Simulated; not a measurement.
# CsIF3, PBE: a self-consistent calculation at fixed positions

Program: an electronic-structure code (development build), plane waves with its own PAW datasets. The cell is a known structure type with other elements put in, then strained and with its atoms displaced. It was generated, and needn't be a real material.

## Input

Lengths are in Å, energies in eV and positions fractional. Keys for the starting density, mixing and convergence are left out.

```yaml
crystal:
  lattice:
    - [3.323027, 1.930748, 2.731144]
    - [-3.337599, 1.936538, 2.744901]
    - [-0.002272, -3.852799, 2.727776]
  atoms:
    - { symbol: Cs, position: [0.311301, 0.292957, 0.327724] }
    - { symbol: I, position: [0.804771, 0.785725, 0.802066] }
    - { symbol: F, position: [0.812092, 0.401123, 0.786898] }
    - { symbol: F, position: [0.822281, 0.809105, 0.413198] }
    - { symbol: F, position: [0.401961, 0.819321, 0.799082] }
kpoints:
  mp_grid: { grid: [4, 4, 4], shift: [0.5, 0.5, 0.5] }
magnetization:
  spin_polarized: false
scf:
  occupations: { method: fermi_dirac }
  lower_state_search: "off"
hamiltonian:
  pseudopotentials: { kind: paw }
  xc: pbe
basis:
  ecutwfc: 420
```

## Result

- Free energy: -15604.0858 eV per cell, -3120.8172 eV per atom (its zero depends on the PAW datasets)
- Energy extrapolated to zero smearing: -15604.0669 eV per cell
- Valence electrons: 47
- k-points at the start of the run: 32
- Spin: not polarised

Electrons near each atom are the smooth valence density's integral over a sphere (radii in Å: Cs 1.40, I 1.40, F 0.96). The spheres may overlap, only waves up to 11 Å⁻¹ are summed, and the values aren't ionic charges.

| Atom | Electrons |
|---|---|
| Cs 1 | 6.69 |
| I 2 | 15.98 |
| F 3 | 6.80 |
| F 4 | 6.79 |
| F 5 | 6.75 |

Long-wave Fourier components of the smooth valence density, as its integral over the cell times exp(-iG·r), in electrons:

| h k l | d, Å | Re | Im |
|---|---|---|---|
| 0 1 0 | 4.735 | 1.44 | 15.6 |
| 0 0 1 | 4.721 | -0.22 | 16.6 |
| 1 0 0 | 4.715 | 2.53 | 15.3 |
| 1 1 0 | 3.352 | -13.5 | 1.27 |
| 0 1 1 | 3.346 | -12.9 | 1.42 |
| 0 1 -1 | 3.341 | 11.1 | 1.46 |
| 1 0 1 | 3.336 | -13.1 | 1.93 |
| 1 0 -1 | 3.336 | 10.6 | -0.34 |
| 1 -1 0 | 3.330 | 10.2 | -2.37 |
| 1 1 1 | 2.735 | 10.0 | -6.60 |
| 1 1 -1 | 2.732 | -6.32 | -3.38 |
| 1 -1 -1 | 2.723 | -5.65 | 5.03 |
| 1 -1 1 | 2.720 | -4.09 | -4.48 |
| 0 2 0 | 2.368 | -13.4 | 15.4 |

This state isn't known to be the ground state.
